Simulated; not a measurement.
# Li16Zn8Si8, PBE: a self-consistent calculation at fixed positions

Program: an electronic-structure code (development build), plane waves with its own PAW datasets. The cell is disordered. It was generated, and needn't be a real material.

## Input

Lengths are in Å, energies in eV and positions fractional. Keys for the starting density, mixing and convergence are left out.

```yaml
crystal:
  lattice:
    - [7.937451, -0.294325, 0.559516]
    - [-1.011906, 9.397186, 1.020338]
    - [-0.549012, -2.019389, 7.068017]
  atoms:
    - { symbol: Li, position: [0.37539, 0.580764, 0.32413] }
    - { symbol: Li, position: [0.607998, 0.525413, 0.555397] }
    - { symbol: Li, position: [0.000985, 0.428304, 0.021735] }
    - { symbol: Li, position: [0.159307, 0.717863, 0.780937] }
    - { symbol: Zn, position: [0.916091, 0.824186, 0.207771] }
    - { symbol: Zn, position: [0.308284, 0.523498, 0.915546] }
    - { symbol: Zn, position: [0.095203, 0.215618, 0.175735] }
    - { symbol: Zn, position: [0.046305, 0.062259, 0.473968] }
    - { symbol: Li, position: [0.403995, 0.330701, 0.105506] }
    - { symbol: Li, position: [0.680777, 0.266275, 0.42166] }
    - { symbol: Li, position: [0.499302, 0.742653, 0.775143] }
    - { symbol: Li, position: [0.586087, 0.851659, 0.201523] }
    - { symbol: Zn, position: [0.706041, 0.975556, 0.914169] }
    - { symbol: Zn, position: [0.627588, 0.495179, 0.938545] }
    - { symbol: Zn, position: [0.799171, 0.772724, 0.53731] }
    - { symbol: Zn, position: [0.815061, 0.726465, 0.873495] }
    - { symbol: Si, position: [0.294642, 0.41899, 0.576504] }
    - { symbol: Si, position: [0.997516, 0.310906, 0.494389] }
    - { symbol: Si, position: [0.820711, 0.067281, 0.23567] }
    - { symbol: Si, position: [0.385954, 0.96491, 0.94903] }
    - { symbol: Li, position: [0.137872, 0.81514, 0.465958] }
    - { symbol: Li, position: [0.256706, 0.763656, 0.130691] }
    - { symbol: Li, position: [0.727748, 0.038872, 0.578536] }
    - { symbol: Li, position: [0.019424, 0.963835, 0.796276] }
    - { symbol: Li, position: [0.79234, 0.561238, 0.256811] }
    - { symbol: Li, position: [0.348845, 0.178647, 0.384859] }
    - { symbol: Li, position: [0.544394, 0.237811, 0.746089] }
    - { symbol: Li, position: [0.715061, 0.251668, 0.059652] }
    - { symbol: Si, position: [0.874825, 0.481389, 0.722801] }
    - { symbol: Si, position: [0.309208, 0.031355, 0.654174] }
    - { symbol: Si, position: [0.182145, 0.223164, 0.846669] }
    - { symbol: Si, position: [0.082036, 0.554652, 0.471209] }
kpoints:
  mp_grid: { grid: [3, 2, 3], shift: [0.5, 0.5, 0.5] }
magnetization:
  spin_polarized: false
scf:
  occupations: { method: gaussian, width: 0.0644 }
  lower_state_search: "off"
hamiltonian:
  pseudopotentials: { kind: paw }
  xc: pbe
basis:
  ecutwfc: 420
```

## Result

- Free energy: -34910.9675 eV per cell, -1090.9677 eV per atom (its zero depends on the PAW datasets)
- Energy extrapolated to zero smearing: -34910.9570 eV per cell
- Valence electrons: 176
- k-points at the start of the run: 9
- Spin: not polarised

Electrons near each atom are the smooth valence density's integral over a sphere (radii in Å: Li 1.40, Zn 1.40, Si 1.40). The spheres may overlap, only waves up to 11 Å⁻¹ are summed, and the values aren't ionic charges.

| Atom | Electrons |
|---|---|
| Li 1 | 2.66 |
| Li 2 | 2.82 |
| Li 3 | 2.68 |
| Li 4 | 2.73 |
| Zn 5 | 11.23 |
| Zn 6 | 11.25 |
| Zn 7 | 11.29 |
| Zn 8 | 11.38 |
| Li 9 | 2.78 |
| Li 10 | 2.77 |
| Li 11 | 2.74 |
| Li 12 | 2.63 |
| Zn 13 | 11.30 |
| Zn 14 | 11.26 |
| Zn 15 | 11.15 |
| Zn 16 | 11.35 |
| Si 17 | 3.26 |
| Si 18 | 3.47 |
| Si 19 | 3.36 |
| Si 20 | 3.12 |
| Li 21 | 2.96 |
| Li 22 | 2.66 |
| Li 23 | 2.70 |
| Li 24 | 2.84 |
| Li 25 | 2.68 |
| Li 26 | 2.75 |
| Li 27 | 2.71 |
| Li 28 | 2.69 |
| Si 29 | 3.28 |
| Si 30 | 3.31 |
| Si 31 | 3.12 |
| Si 32 | 3.35 |

Long-wave Fourier components of the smooth valence density, as its integral over the cell times exp(-iG·r), in electrons:

| h k l | d, Å | Re | Im |
|---|---|---|---|
| 0 1 0 | 9.296 | 3.39 | 12.8 |
| 1 0 0 | 7.888 | 21.3 | 19.0 |
| 0 0 1 | 7.275 | 15.4 | 7.33 |
| 1 -1 0 | 6.465 | 46.1 | 6.76 |
| 0 1 -1 | 6.237 | -2.78 | 13.7 |
| 1 1 0 | 5.647 | -6.31 | 12.7 |
| 1 0 -1 | 5.399 | -11.1 | 23.7 |
| 0 1 1 | 5.328 | -25.8 | -7.19 |
| 1 0 1 | 5.299 | -25.4 | -12.6 |
| 1 -1 1 | 5.083 | 0.15 | 5.23 |
| 1 1 -1 | 4.723 | 3.64 | 12.5 |
| 0 2 0 | 4.648 | 1.74 | -1.49 |
| 1 -1 -1 | 4.616 | -5.25 | 13.0 |
| 1 -2 0 | 4.267 | -7.48 | -3.13 |

This state isn't known to be the ground state.
